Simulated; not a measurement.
# H2P2Se2, PBE: a self-consistent calculation at fixed positions

Program: an electronic-structure code (development build), plane waves with its own PAW datasets. The cell is a known structure type with other elements put in, then strained and with its atoms displaced. It was generated, and needn't be a real material.

## Input

Lengths are in Å, energies in eV and positions fractional. Keys for the starting density, mixing and convergence are left out.

```yaml
crystal:
  lattice:
    - [0.046615, -0.013292, 4.517457]
    - [3.33425, -0.010356, 0.033918]
    - [1.625924, 5.884037, -2.25848]
  atoms:
    - { symbol: H, position: [0.659211, 0.906152, 0.258831] }
    - { symbol: H, position: [0.320147, 0.081131, 0.720457] }
    - { symbol: P, position: [0.292126, 0.482333, 0.99798] }
    - { symbol: P, position: [0.706922, 0.501114, 0.011506] }
    - { symbol: Se, position: [0.231785, 0.765265, 0.426978] }
    - { symbol: Se, position: [0.770312, 0.195463, 0.566531] }
kpoints:
  mp_grid: { grid: [4, 6, 3], shift: [0.5, 0.0, 0.5] }
magnetization:
  spin_polarized: false
scf:
  occupations: { method: fermi_dirac, width: 0.0566 }
  lower_state_search: "off"
hamiltonian:
  pseudopotentials: { kind: paw }
  xc: pbe
basis:
  ecutwfc: 420
```

## Result

- Free energy: -12474.5961 eV per cell, -2079.0993 eV per atom (its zero depends on the PAW datasets)
- Energy extrapolated to zero smearing: -12474.5812 eV per cell
- Valence electrons: 44
- k-points at the start of the run: 36
- Spin: not polarised

Electrons near each atom are the smooth valence density's integral over a sphere (radii in Å: H 0.66, P 1.39, Se 1.40). The spheres may overlap, only waves up to 11 Å⁻¹ are summed, and the values aren't ionic charges.

| Atom | Electrons |
|---|---|
| H 1 | 0.46 |
| H 2 | 0.46 |
| P 3 | 4.75 |
| P 4 | 4.75 |
| Se 5 | 14.69 |
| Se 6 | 14.69 |

Long-wave Fourier components of the smooth valence density, as its integral over the cell times exp(-iG·r), in electrons:

| h k l | d, Å | Re | Im |
|---|---|---|---|
| 0 0 1 | 5.882 | -18.3 | -0.76 |
| 1 0 -1 | 4.225 | 4.93 | -0.28 |
| 1 0 0 | 4.209 | 0.75 | -0.07 |
| 0 1 0 | 3.212 | 1.91 | 0.43 |
| 0 1 1 | 3.202 | 1.38 | 0.67 |
| 1 0 -2 | 2.970 | -15.2 | 0.56 |
| 1 0 1 | 2.953 | -11.1 | 0.00 |
| 0 0 2 | 2.941 | 15.8 | 0.21 |
| 1 1 0 | 2.709 | 19.7 | 2.27 |
| 1 -1 -1 | 2.656 | 19.6 | -2.95 |
| 0 1 -1 | 2.548 | -14.6 | -1.39 |
| 0 1 2 | 2.532 | -14.7 | -2.05 |
| 1 1 -1 | 2.468 | -15.8 | -1.51 |
| 1 1 1 | 2.453 | -16.5 | -2.30 |

This state isn't known to be the ground state.
